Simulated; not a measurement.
# PrAg2Si2, r2SCAN: a self-consistent calculation at fixed positions

Program: an electronic-structure code (development build), plane waves with its own PAW datasets. The cell is strained, with displaced atoms. It was generated, and needn't be a real material.

## Input

Lengths are in Å, energies in eV and positions fractional. Keys for the starting density, mixing and convergence are left out.

```yaml
crystal:
  lattice:
    - [-0.021698, 4.081375, 0.031042]
    - [4.17485, -0.021698, 0.043573]
    - [2.021634, 1.990697, -5.506067]
  atoms:
    - { symbol: Pr, position: [0.987522, 0.988273, 0.010881] }
    - { symbol: Ag, position: [0.746735, 0.247382, 0.507433] }
    - { symbol: Ag, position: [0.25714, 0.755237, 0.50126] }
    - { symbol: Si, position: [0.378306, 0.372532, 0.242832] }
    - { symbol: Si, position: [0.615743, 0.606323, 0.759876] }
kpoints:
  mp_grid: { grid: [5, 5, 3], shift: [0.5, 0.0, 0.0] }
magnetization:
  spin_polarized: false
scf:
  occupations: { method: fermi_dirac }
  lower_state_search: standard
hamiltonian:
  pseudopotentials: { kind: paw }
  xc: r2scan
basis:
  ecutwfc: 500
```

## Result

- Free energy: -23435.1117 eV per cell, -4687.0223 eV per atom (its zero depends on the PAW datasets)
- Energy extrapolated to zero smearing: -23434.9425 eV per cell
- Valence electrons: 59
- k-points at the start of the run: 38
- Spin: not polarised

Electrons near each atom are the smooth valence density's integral over a sphere (radii in Å: Pr 1.40, Ag 1.40, Si 1.40). The spheres may overlap, only waves up to 11 Å⁻¹ are summed, and the values aren't ionic charges.

| Atom | Electrons |
|---|---|
| Pr 1 | 10.36 |
| Ag 2 | 18.39 |
| Ag 3 | 18.39 |
| Si 4 | 3.47 |
| Si 5 | 3.49 |

Long-wave Fourier components of the smooth valence density, as its integral over the cell times exp(-iG·r), in electrons:

| h k l | d, Å | Re | Im |
|---|---|---|---|
| 0 0 1 | 5.542 | -23.2 | 0.23 |
| 0 1 0 | 3.933 | 5.46 | 0.36 |
| 0 1 1 | 3.880 | 4.68 | -0.11 |
| 1 0 0 | 3.848 | 3.72 | 0.55 |
| 1 0 1 | 3.811 | 5.13 | 0.04 |
| 1 -1 0 | 2.934 | -17.6 | 0.02 |
| 1 1 1 | 2.902 | -17.5 | 1.78 |
| 0 1 -1 | 2.795 | 4.97 | 0.77 |
| 0 0 2 | 2.771 | 26.8 | -1.95 |
| 1 0 -1 | 2.759 | 7.11 | 0.76 |
| 0 1 2 | 2.739 | 5.53 | -0.23 |
| 1 0 2 | 2.719 | 5.89 | -0.28 |
| 1 1 0 | 2.598 | 26.8 | 0.21 |
| 1 -1 1 | 2.597 | 26.9 | -0.99 |

This state isn't known to be the ground state.
